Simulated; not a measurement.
# Ti2Se2, a composed functional: a self-consistent calculation at fixed positions

Program: an electronic-structure code (development build), plane waves with its own PAW datasets. The cell is a known structure type with other elements put in, at an estimated volume. It was generated, and needn't be a real material.

## Input

Lengths are in Å, energies in eV and positions fractional. Keys for the starting density, mixing and convergence are left out.

```yaml
crystal:
  lattice:
    - [3.445539, 0.0, 0.0]
    - [-1.722769, 2.983928, 0.0]
    - [0.0, 0.0, 6.744966]
  atoms:
    - { symbol: Ti, position: [0.3333, 0.6667, 0.25], spin: 1.0 }
    - { symbol: Ti, position: [0.6666, 0.3333, 0.75], spin: -1.0 }
    - { symbol: Se, position: [0.0, 0.0, 0.0] }
    - { symbol: Se, position: [0.0, 0.0, 0.5] }
kpoints:
  mp_grid: { grid: [6, 6, 3], shift: [0, 0, 0] }
magnetization:
  spin_polarized: true
scf:
  occupations: { method: fermi_dirac }
hamiltonian:
  pseudopotentials: { kind: paw }
  xc:
    exchange: hjs_pbesol
    correlation: pbesol
    exx: { coeff: 0.287, omega: 0.277 }
basis:
  ecutwfc: 420
```

## Result

- Free energy: -15848.6455 eV per cell, -3962.1614 eV per atom (its zero depends on the PAW datasets)
- Energy extrapolated to zero smearing: -15848.6371 eV per cell
- Valence electrons: 56
- k-points at the start of the run: 40
- Spin: collinear
- Total spin moment of the cell: about 0.0 μB

Electrons near each atom are the smooth valence density's integral over a sphere (radii in Å: Ti 1.40, Se 1.40). The spheres may overlap, only waves up to 11 Å⁻¹ are summed, and the values aren't ionic charges. The spin moments are the program's own, from other spheres that don't overlap.

| Atom | Electrons | Spin moment, μB |
|---|---|---|
| Ti 1 | 10.97 | 0.38 |
| Ti 2 | 10.97 | -0.38 |
| Se 3 | 15.35 | 0.00 |
| Se 4 | 15.35 | 0.00 |

Long-wave Fourier components of the smooth valence density, as its integral over the cell times exp(-iG·r), in electrons:

| h k l | d, Å | Re | Im |
|---|---|---|---|
| 0 0 2 | 3.373 | 7.57 | 0.00 |
| 0 1 0 | 2.984 | 14.5 | 0.00 |
| 1 0 0 | 2.984 | 14.5 | 0.00 |
| 1 -1 0 | 2.984 | 14.5 | 0.00 |
| 0 1 1 | 2.729 | 11.5 | 0.00 |
| 0 1 -1 | 2.729 | -11.5 | 0.00 |
| 1 0 1 | 2.729 | -11.5 | 0.00 |
| 1 0 -1 | 2.729 | 11.5 | 0.00 |
| 1 -1 1 | 2.729 | 11.5 | 0.00 |
| 1 -1 -1 | 2.729 | -11.5 | 0.00 |
| 0 1 2 | 2.235 | 22.8 | 0.00 |
| 0 1 -2 | 2.235 | 22.8 | 0.00 |
| 1 0 2 | 2.235 | 22.8 | 0.00 |
| 1 0 -2 | 2.235 | 22.8 | 0.00 |

This state isn't known to be the ground state.
